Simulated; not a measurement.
# Sc2Br6, a composed functional: a self-consistent calculation at fixed positions

Program: an electronic-structure code (development build), plane waves with its own PAW datasets. The cell is disordered. It was generated, and needn't be a real material.

## Input

Lengths are in Å, energies in eV and positions fractional. Keys for the starting density, mixing and convergence are left out.

```yaml
crystal:
  lattice:
    - [5.9716, -0.620233, 0.630906]
    - [0.742359, 6.562824, -0.025445]
    - [0.883581, 0.24927, 6.387496]
  atoms:
    - { symbol: Sc, position: [0.900207, 0.250006, 0.40421] }
    - { symbol: Sc, position: [0.154902, 0.758044, 0.327601] }
    - { symbol: Br, position: [0.47707, 0.057658, 0.931403] }
    - { symbol: Br, position: [0.990682, 0.066252, 0.906259] }
    - { symbol: Br, position: [0.690013, 0.760271, 0.184553] }
    - { symbol: Br, position: [0.472621, 0.508694, 0.924779] }
    - { symbol: Br, position: [0.370523, 0.361754, 0.535308] }
    - { symbol: Br, position: [0.99126, 0.567633, 0.8235] }
kpoints:
  mp_grid: { grid: [3, 3, 3], shift: [0.0, 0.0, 0.5] }
magnetization:
  spin_polarized: false
scf:
  occupations: { method: fermi_dirac, width: 0.0305 }
  lower_state_search: "off"
hamiltonian:
  pseudopotentials: { kind: paw }
  xc: { exchange: rpbe, correlation: lyp }
basis:
  ecutwfc: 420
```

## Result

- Free energy: -21018.4368 eV per cell, -2627.3046 eV per atom (its zero depends on the PAW datasets)
- Energy extrapolated to zero smearing: -21018.4149 eV per cell
- Valence electrons: 64
- k-points at the start of the run: 14
- Spin: not polarised

Electrons near each atom are the smooth valence density's integral over a sphere (radii in Å: Sc 1.40, Br 1.40). The spheres may overlap, only waves up to 11 Å⁻¹ are summed, and the values aren't ionic charges.

| Atom | Electrons |
|---|---|
| Sc 1 | 9.11 |
| Sc 2 | 9.11 |
| Br 3 | 5.96 |
| Br 4 | 5.98 |
| Br 5 | 6.03 |
| Br 6 | 5.98 |
| Br 7 | 6.02 |
| Br 8 | 6.01 |

Long-wave Fourier components of the smooth valence density, as its integral over the cell times exp(-iG·r), in electrons:

| h k l | d, Å | Re | Im |
|---|---|---|---|
| 0 1 0 | 6.596 | -3.32 | -0.28 |
| 0 0 1 | 6.265 | 2.55 | -3.87 |
| 1 0 0 | 5.868 | 6.42 | -2.19 |
| 1 0 1 | 4.894 | -5.56 | -0.42 |
| 0 1 1 | 4.659 | 12.2 | 3.19 |
| 0 1 -1 | 4.435 | -3.02 | 9.19 |
| 1 -1 0 | 4.391 | -1.43 | 2.13 |
| 1 1 0 | 4.377 | 6.46 | 2.53 |
| 1 1 1 | 4.000 | -9.30 | -6.54 |
| 1 -1 1 | 3.865 | 7.51 | 1.90 |
| 1 0 -1 | 3.855 | -8.26 | 6.62 |
| 1 -1 -1 | 3.376 | 3.24 | -6.03 |
| 0 2 0 | 3.298 | -6.76 | -3.23 |
| 1 1 -1 | 3.282 | -3.04 | 5.18 |

This state isn't known to be the ground state.
